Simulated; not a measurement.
# CaF6Pd, PBE +U: a self-consistent calculation at fixed positions

Program: an electronic-structure code (development build), plane waves with its own PAW datasets. The cell is strained, with displaced atoms. It was generated, and needn't be a real material.

## Input

Lengths are in Å, energies in eV and positions fractional. Keys for the starting density, mixing and convergence are left out.

```yaml
crystal:
  lattice:
    - [2.406477, 4.364496, -0.001599]
    - [-2.559705, 4.452962, -0.086221]
    - [-2.429333, 1.466294, 4.742259]
  atoms:
    - { symbol: Ca, position: [0.491416, 0.071386, 0.492332] }
    - { symbol: F, position: [0.233159, 0.855256, 0.766849] }
    - { symbol: F, position: [0.864667, 0.552837, 0.688795] }
    - { symbol: F, position: [0.673654, 0.087306, 0.8002] }
    - { symbol: F, position: [0.798926, 0.11884, 0.248109] }
    - { symbol: F, position: [0.07021, 0.549694, 0.217018] }
    - { symbol: F, position: [0.412284, 0.827541, 0.231795] }
    - { symbol: Pd, position: [0.972021, 0.061961, 0.006362] }
kpoints:
  mp_grid: { grid: [5, 5, 4], shift: [0.0, 0.5, 0.0] }
magnetization:
  spin_polarized: true
scf:
  occupations: { method: fermi_dirac }
hamiltonian:
  pseudopotentials: { kind: paw }
  xc: pbe
  hubbard:
    projectors: all-electron-ortho-atomic
    sites: [{ species: Pd, l: d, u_eff: 2.69 }]
    double_counting: amf
basis:
  ecutwfc: 420
```

## Result

- Free energy: -13638.3187 eV per cell, -1704.7898 eV per atom (its zero depends on the PAW datasets)
- Energy extrapolated to zero smearing: -13638.3169 eV per cell
- Valence electrons: 70
- k-points at the start of the run: 51
- Spin: collinear, with every site's spin moment under 0.01 μB

Electrons near each atom are the smooth valence density's integral over a sphere (radii in Å: Ca 1.40, F 0.96, Pd 1.40). The spheres may overlap, only waves up to 11 Å⁻¹ are summed, and the values aren't ionic charges.

| Atom | Electrons |
|---|---|
| Ca 1 | 9.04 |
| F 2 | 6.68 |
| F 3 | 6.66 |
| F 4 | 6.81 |
| F 5 | 7.00 |
| F 6 | 6.65 |
| F 7 | 6.67 |
| Pd 8 | 18.49 |

Eigenvalues of the Hubbard occupation matrices (spin up; spin down):

- Pd 8 4d: 0.46 0.49 0.98 0.98 0.98; 0.46 0.49 0.98 0.98 0.98

Long-wave Fourier components of the smooth valence density, as its integral over the cell times exp(-iG·r), in electrons:

| h k l | d, Å | Re | Im |
|---|---|---|---|
| 0 0 1 | 4.796 | 9.37 | -1.49 |
| 1 1 0 | 4.236 | 8.48 | 0.70 |
| 0 1 1 | 4.154 | 8.78 | -1.44 |
| 1 0 0 | 4.107 | 10.5 | 5.89 |
| 0 1 0 | 3.813 | 22.7 | -1.06 |
| 1 1 1 | 3.726 | 21.8 | -3.27 |
| 1 0 -1 | 3.636 | 20.4 | 1.61 |
| 1 1 -1 | 2.813 | 15.9 | -1.08 |
| 1 0 1 | 2.775 | 11.4 | 0.38 |
| 0 1 2 | 2.731 | 12.9 | -3.95 |
| 1 2 1 | 2.567 | -1.81 | -9.33 |
| 2 1 0 | 2.490 | 1.00 | 0.20 |
| 1 -1 -1 | 2.481 | -2.89 | 8.29 |
| 0 1 -1 | 2.450 | 7.87 | -2.53 |

This state isn't known to be the ground state.
